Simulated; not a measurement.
# ScCo3B2, PBE: a self-consistent calculation at fixed positions

Program: an electronic-structure code (development build), plane waves with its own PAW datasets. The cell is strained, with displaced atoms. It was generated, and needn't be a real material.

## Input

Lengths are in Å, energies in eV and positions fractional. Keys for the starting density, mixing and convergence are left out.

```yaml
crystal:
  lattice:
    - [4.902569, 0.022506, -0.064598]
    - [-2.431794, 4.280314, 0.038054]
    - [-0.039335, 0.004046, 2.971087]
  atoms:
    - { symbol: Sc, position: [0.98448, 0.985755, 0.983273] }
    - { symbol: Co, position: [0.478873, 0.003628, 0.55674] }
    - { symbol: Co, position: [0.48371, 0.513242, 0.484891] }
    - { symbol: Co, position: [0.987414, 0.482782, 0.521829] }
    - { symbol: B, position: [0.322621, 0.645505, 0.985947] }
    - { symbol: B, position: [0.636485, 0.340067, 0.976207] }
kpoints:
  mp_grid: { grid: [4, 4, 6], shift: [0.5, 0.5, 0.0] }
magnetization:
  spin_polarized: false
scf:
  occupations: { method: fermi_dirac }
  lower_state_search: "off"
hamiltonian:
  pseudopotentials: { kind: paw }
  xc: pbe
basis:
  ecutwfc: 420
```

## Result

- Free energy: -17828.9336 eV per cell, -2971.4889 eV per atom (its zero depends on the PAW datasets)
- Energy extrapolated to zero smearing: -17828.8747 eV per cell
- Valence electrons: 68
- k-points at the start of the run: 48
- Spin: not polarised

Electrons near each atom are the smooth valence density's integral over a sphere (radii in Å: Sc 1.40, Co 1.39, B 1.15). The spheres may overlap, only waves up to 11 Å⁻¹ are summed, and the values aren't ionic charges.

| Atom | Electrons |
|---|---|
| Sc 1 | 9.60 |
| Co 2 | 17.42 |
| Co 3 | 17.72 |
| Co 4 | 17.41 |
| B 5 | 3.28 |
| B 6 | 3.16 |

Long-wave Fourier components of the smooth valence density, as its integral over the cell times exp(-iG·r), in electrons:

| h k l | d, Å | Re | Im |
|---|---|---|---|
| 0 1 0 | 4.291 | -8.69 | -0.07 |
| 1 0 0 | 4.273 | -8.55 | -1.77 |
| 1 -1 0 | 4.239 | -7.99 | 0.80 |
| 0 0 1 | 2.970 | -27.8 | 5.99 |
| 1 1 0 | 2.481 | -4.05 | -1.79 |
| 1 0 -1 | 2.464 | 14.4 | 2.92 |
| 1 -2 0 | 2.461 | -3.80 | -6.90 |
| 1 -1 -1 | 2.461 | 14.2 | 5.28 |
| 2 -1 0 | 2.451 | -4.31 | 0.34 |
| 0 1 1 | 2.446 | 16.1 | 4.80 |
| 0 1 -1 | 2.439 | 15.3 | -2.93 |
| 1 0 1 | 2.415 | 14.6 | 1.11 |
| 1 -1 1 | 2.405 | 15.6 | -6.71 |
| 0 2 0 | 2.146 | 33.8 | 0.72 |

This state isn't known to be the ground state.
